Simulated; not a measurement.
# Sm4As3Te4, PBE: a self-consistent calculation at fixed positions

Program: an electronic-structure code (development build), plane waves with its own PAW datasets. The cell is a crystal's, with a point defect. It was generated, and needn't be a real material.

## Input

Lengths are in Å, energies in eV and positions fractional. Keys for the starting density, mixing and convergence are left out.

```yaml
crystal:
  lattice:
    - [7.76033, 0.020829, 0.112613]
    - [0.011161, 4.101712, 0.025301]
    - [0.147692, 0.061924, 10.081461]
  atoms:
    - { symbol: Sm, position: [0.216052, 0.261762, 0.350299] }
    - { symbol: Sm, position: [0.302045, 0.736702, 0.865359] }
    - { symbol: Sm, position: [0.761325, 0.29467, 0.155285] }
    - { symbol: Sm, position: [0.739776, 0.697558, 0.623802] }
    - { symbol: As, position: [0.092146, 0.244907, 0.05196] }
    - { symbol: As, position: [0.398755, 0.737542, 0.531572] }
    - { symbol: As, position: [0.901947, 0.745019, 0.963084] }
    - { symbol: Te, position: [0.085306, 0.251034, 0.64509] }
    - { symbol: Te, position: [0.373049, 0.794798, 0.170075] }
    - { symbol: Te, position: [0.611305, 0.22728, 0.842863] }
    - { symbol: Te, position: [0.867182, 0.7867, 0.341962] }
kpoints:
  mp_grid: { grid: [3, 5, 2], shift: [0.5, 0.5, 0.0] }
magnetization:
  spin_polarized: false
scf:
  occupations: { method: fermi_dirac }
  lower_state_search: "off"
hamiltonian:
  pseudopotentials: { kind: paw }
  xc: pbe
basis:
  ecutwfc: 420
```

## Result

- Free energy: -75459.4352 eV per cell, -6859.9487 eV per atom (its zero depends on the PAW datasets)
- Energy extrapolated to zero smearing: -75457.8449 eV per cell
- Valence electrons: 173
- k-points at the start of the run: 16
- Spin: not polarised

Electrons near each atom are the smooth valence density's integral over a sphere (radii in Å: Sm 1.40, As 1.40, Te 1.40). The spheres may overlap, only waves up to 11 Å⁻¹ are summed, and the values aren't ionic charges.

| Atom | Electrons |
|---|---|
| Sm 1 | 13.71 |
| Sm 2 | 13.63 |
| Sm 3 | 13.79 |
| Sm 4 | 13.69 |
| As 5 | 14.02 |
| As 6 | 13.87 |
| As 7 | 13.93 |
| Te 8 | 14.08 |
| Te 9 | 14.21 |
| Te 10 | 14.20 |
| Te 11 | 14.28 |

Long-wave Fourier components of the smooth valence density, as its integral over the cell times exp(-iG·r), in electrons:

| h k l | d, Å | Re | Im |
|---|---|---|---|
| 0 0 1 | 10.078 | 10.4 | -2.60 |
| 1 0 0 | 7.758 | 11.4 | -4.62 |
| 1 0 1 | 6.236 | 1.86 | -4.28 |
| 1 0 -1 | 6.063 | 9.67 | 13.5 |
| 0 0 2 | 5.039 | 3.18 | -6.52 |
| 1 0 2 | 4.283 | 14.1 | -8.87 |
| 1 0 -2 | 4.171 | 4.93 | -2.22 |
| 0 1 0 | 4.101 | -1.77 | 11.1 |
| 2 0 0 | 3.879 | -21.2 | 15.3 |
| 0 1 1 | 3.815 | -0.81 | -14.8 |
| 0 1 -1 | 3.783 | 5.91 | -6.67 |
| 2 0 1 | 3.656 | 26.2 | 7.49 |
| 1 1 0 | 3.634 | -6.13 | -21.1 |
| 1 -1 0 | 3.618 | 4.38 | 13.6 |

This state isn't known to be the ground state.
